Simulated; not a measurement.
# ZnNd2, a composed functional: a self-consistent calculation at fixed positions

Program: an electronic-structure code (development build), plane waves with its own PAW datasets. The system is an isolated atom, molecule or cluster in a periodic box.

## Input

Lengths are in Å, energies in eV and positions fractional. Keys for the starting density, mixing and convergence are left out.

```yaml
crystal:
  lattice:
    - [13.561829, 0.0, 0.0]
    - [0.0, 13.561829, 0.0]
    - [0.0, 0.0, 13.561829]
  atoms:
    - { symbol: Zn, position: [0.5, 0.5, 0.5] }
    - { symbol: Nd, position: [0.363520629, 0.636479371, 0.636479371], spin: 3 }
    - { symbol: Nd, position: [0.363520629, 0.636479371, 0.363520629], spin: 3 }
kpoints:
  mp_grid: { grid: [1, 1, 1], shift: [0.0, 0.0, 0.0] }
magnetization:
  spin_polarized: true
scf:
  occupations: { method: fermi_dirac }
hamiltonian:
  pseudopotentials: { kind: paw }
  xc: { exchange: r2scan, correlation: pbesol }
basis:
  ecutwfc: 500
```

## Result

- Free energy: -18036.4389 eV per cell, -6012.1463 eV per atom (its zero depends on the PAW datasets)
- Energy extrapolated to zero smearing: -18036.3925 eV per cell
- Valence electrons: 40
- k-points at the start of the run: 1 (the crystal's symmetry wasn't imposed)
- Spin: collinear
- Total spin moment of the cell: about 12.0 μB

Electrons near each atom are the smooth valence density's integral over a sphere (radii in Å: Zn 1.40, Nd 1.40). The spheres may overlap, only waves up to 11 Å⁻¹ are summed, and the values aren't ionic charges. The spin moments are the program's own, from other spheres that don't overlap.

| Atom | Electrons | Spin moment, μB |
|---|---|---|
| Zn 1 | 10.92 | 0.22 |
| Nd 2 | 11.66 | 4.24 |
| Nd 3 | 11.66 | 4.24 |

Long-wave Fourier components of the smooth valence density, as its integral over the cell times exp(-iG·r), in electrons:

| h k l | d, Å | Re | Im |
|---|---|---|---|
| 0 0 1 | 13.562 | -29.5 | 0.00 |
| 0 1 0 | 13.562 | -29.3 | 20.0 |
| 1 0 0 | 13.562 | -29.3 | -20.0 |
| 0 1 1 | 9.590 | 22.6 | -12.7 |
| 0 1 -1 | 9.590 | 22.6 | -12.7 |
| 1 0 1 | 9.590 | 22.6 | 12.7 |
| 1 0 -1 | 9.590 | 22.6 | 12.7 |
| 1 1 0 | 9.590 | 37.1 | 0.00 |
| 1 -1 0 | 9.590 | 8.11 | 24.9 |
| 1 1 1 | 7.830 | -27.5 | 0.00 |
| 1 1 -1 | 7.830 | -27.5 | 0.00 |
| 1 -1 1 | 7.830 | -9.09 | -15.8 |
| 1 -1 -1 | 7.830 | -9.09 | -15.8 |
| 0 0 2 | 6.781 | 8.37 | 0.00 |

This state isn't known to be the ground state.
